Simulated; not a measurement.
# K4I4, r2SCAN: a self-consistent calculation at fixed positions

Program: an electronic-structure code (development build), plane waves with its own PAW datasets. The cell is strained, with displaced atoms. It was generated, and needn't be a real material.

## Input

Lengths are in Å, energies in eV and positions fractional. Keys for the starting density, mixing and convergence are left out.

```yaml
crystal:
  lattice:
    - [9.581368, -0.129763, 0.10987]
    - [-0.073812, 5.412459, 0.102357]
    - [0.075846, 0.124222, 6.680431]
  atoms:
    - { symbol: K, position: [0.824178, 0.250259, 0.020933] }
    - { symbol: K, position: [0.709683, 0.250583, 0.549065] }
    - { symbol: K, position: [0.320278, 0.785241, 0.443304] }
    - { symbol: K, position: [0.185468, 0.75413, 0.978913] }
    - { symbol: I, position: [0.090015, 0.26023, 0.245595] }
    - { symbol: I, position: [0.409834, 0.270807, 0.75415] }
    - { symbol: I, position: [0.575152, 0.748073, 0.256386] }
    - { symbol: I, position: [0.91969, 0.724378, 0.749874] }
kpoints:
  mp_grid: { grid: [2, 4, 3], shift: [0.0, 0.5, 0.5] }
magnetization:
  spin_polarized: false
scf:
  occupations: { method: fermi_dirac, width: 0.0171 }
  lower_state_search: "off"
hamiltonian:
  pseudopotentials: { kind: paw }
  xc: r2scan
basis:
  ecutwfc: 500
```

## Result

- Free energy: -36293.0017 eV per cell, -4536.6252 eV per atom (its zero depends on the PAW datasets)
- Energy extrapolated to zero smearing: -36293.0017 eV per cell
- Valence electrons: 104
- k-points at the start of the run: 12
- Spin: not polarised

Electrons near each atom are the smooth valence density's integral over a sphere (radii in Å: K 1.40, I 1.40). The spheres may overlap, only waves up to 11 Å⁻¹ are summed, and the values aren't ionic charges.

| Atom | Electrons |
|---|---|
| K 1 | 7.87 |
| K 2 | 7.83 |
| K 3 | 7.91 |
| K 4 | 7.86 |
| I 5 | 15.18 |
| I 6 | 15.15 |
| I 7 | 15.19 |
| I 8 | 15.18 |

Long-wave Fourier components of the smooth valence density, as its integral over the cell times exp(-iG·r), in electrons:

| h k l | d, Å | Re | Im |
|---|---|---|---|
| 1 0 0 | 9.577 | 1.08 | -1.88 |
| 0 0 1 | 6.676 | 0.91 | -0.32 |
| 1 0 1 | 5.538 | 8.11 | 0.20 |
| 1 0 -1 | 5.417 | 14.1 | -2.97 |
| 0 1 0 | 5.408 | -3.58 | -0.19 |
| 2 0 0 | 4.788 | 8.20 | 2.98 |
| 1 -1 0 | 4.766 | 1.14 | 0.70 |
| 1 1 0 | 4.654 | -4.27 | -3.17 |
| 0 1 1 | 4.282 | 1.32 | -4.27 |
| 0 1 -1 | 4.126 | -3.68 | 2.25 |
| 2 0 1 | 3.935 | -38.2 | -1.81 |
| 1 -1 -1 | 3.919 | -44.1 | -0.64 |
| 1 1 1 | 3.899 | -43.5 | 2.11 |
| 2 0 -1 | 3.848 | 39.5 | 0.29 |

This state isn't known to be the ground state.
